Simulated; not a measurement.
# Pr3Ge7Fe2, r2SCAN: a self-consistent calculation at fixed positions

Program: an electronic-structure code (development build), plane waves with its own PAW datasets. The cell is a known structure type with other elements put in, then strained and with its atoms displaced. It was generated, and needn't be a real material.

## Input

Lengths are in Å, energies in eV and positions fractional. Keys for the starting density, mixing and convergence are left out.

```yaml
crystal:
  lattice:
    - [4.293844, -0.026878, 0.060065]
    - [2.227499, -12.862625, 0.185278]
    - [-0.059907, 0.05165, -4.283564]
  atoms:
    - { symbol: Pr, position: [0.9717, 0.007345, 0.020567] }
    - { symbol: Pr, position: [0.285692, 0.378418, 0.539162] }
    - { symbol: Pr, position: [0.630694, 0.646692, 0.487002] }
    - { symbol: Ge, position: [0.510904, 0.989389, 0.519742] }
    - { symbol: Ge, position: [0.216721, 0.548926, 0.006659] }
    - { symbol: Ge, position: [0.754456, 0.439148, 0.976815] }
    - { symbol: Ge, position: [0.447204, 0.184104, 0.991429] }
    - { symbol: Ge, position: [0.600593, 0.82123, 0.984346] }
    - { symbol: Ge, position: [0.070843, 0.811376, 0.476809] }
    - { symbol: Ge, position: [0.894452, 0.171753, 0.538602] }
    - { symbol: Fe, position: [0.119765, 0.751343, 0.997707] }
    - { symbol: Fe, position: [0.857679, 0.250077, 0.036621] }
kpoints:
  mp_grid: { grid: [4, 2, 4], shift: [0.0, 0.5, 0.0] }
magnetization:
  spin_polarized: false
scf:
  occupations: { method: fermi_dirac }
  lower_state_search: standard
hamiltonian:
  pseudopotentials: { kind: paw }
  xc: r2scan
basis:
  ecutwfc: 500
```

## Result

- Free energy: -59939.1430 eV per cell, -4994.9286 eV per atom (its zero depends on the PAW datasets)
- Energy extrapolated to zero smearing: -59938.6820 eV per cell
- Valence electrons: 169
- k-points at the start of the run: 16
- Spin: not polarised

Electrons near each atom are the smooth valence density's integral over a sphere (radii in Å: Pr 1.40, Ge 1.40, Fe 1.40). The spheres may overlap, only waves up to 11 Å⁻¹ are summed, and the values aren't ionic charges.

| Atom | Electrons |
|---|---|
| Pr 1 | 10.49 |
| Pr 2 | 10.36 |
| Pr 3 | 10.39 |
| Ge 4 | 12.87 |
| Ge 5 | 13.11 |
| Ge 6 | 13.14 |
| Ge 7 | 13.25 |
| Ge 8 | 13.13 |
| Ge 9 | 13.23 |
| Ge 10 | 13.11 |
| Fe 11 | 16.23 |
| Fe 12 | 16.22 |

Long-wave Fourier components of the smooth valence density, as its integral over the cell times exp(-iG·r), in electrons:

| h k l | d, Å | Re | Im |
|---|---|---|---|
| 0 1 0 | 12.846 | 7.03 | 1.09 |
| 0 2 0 | 6.423 | -22.0 | 1.66 |
| 0 3 0 | 4.282 | -23.1 | -5.84 |
| 0 0 1 | 4.281 | 30.5 | 2.78 |
| 1 1 0 | 4.242 | 17.2 | 8.15 |
| 1 0 0 | 4.225 | 9.62 | 6.88 |
| 0 1 -1 | 4.091 | -16.5 | -3.03 |
| 0 1 1 | 4.033 | -11.2 | -3.70 |
| 1 2 0 | 3.856 | -17.0 | -3.22 |
| 1 -1 0 | 3.819 | -20.2 | 5.81 |
| 0 2 -1 | 3.602 | -10.2 | -1.83 |
| 0 2 1 | 3.524 | -12.3 | 3.72 |
| 1 3 0 | 3.314 | -16.4 | -8.25 |
| 1 -2 0 | 3.275 | -15.6 | -3.83 |

This state isn't known to be the ground state.
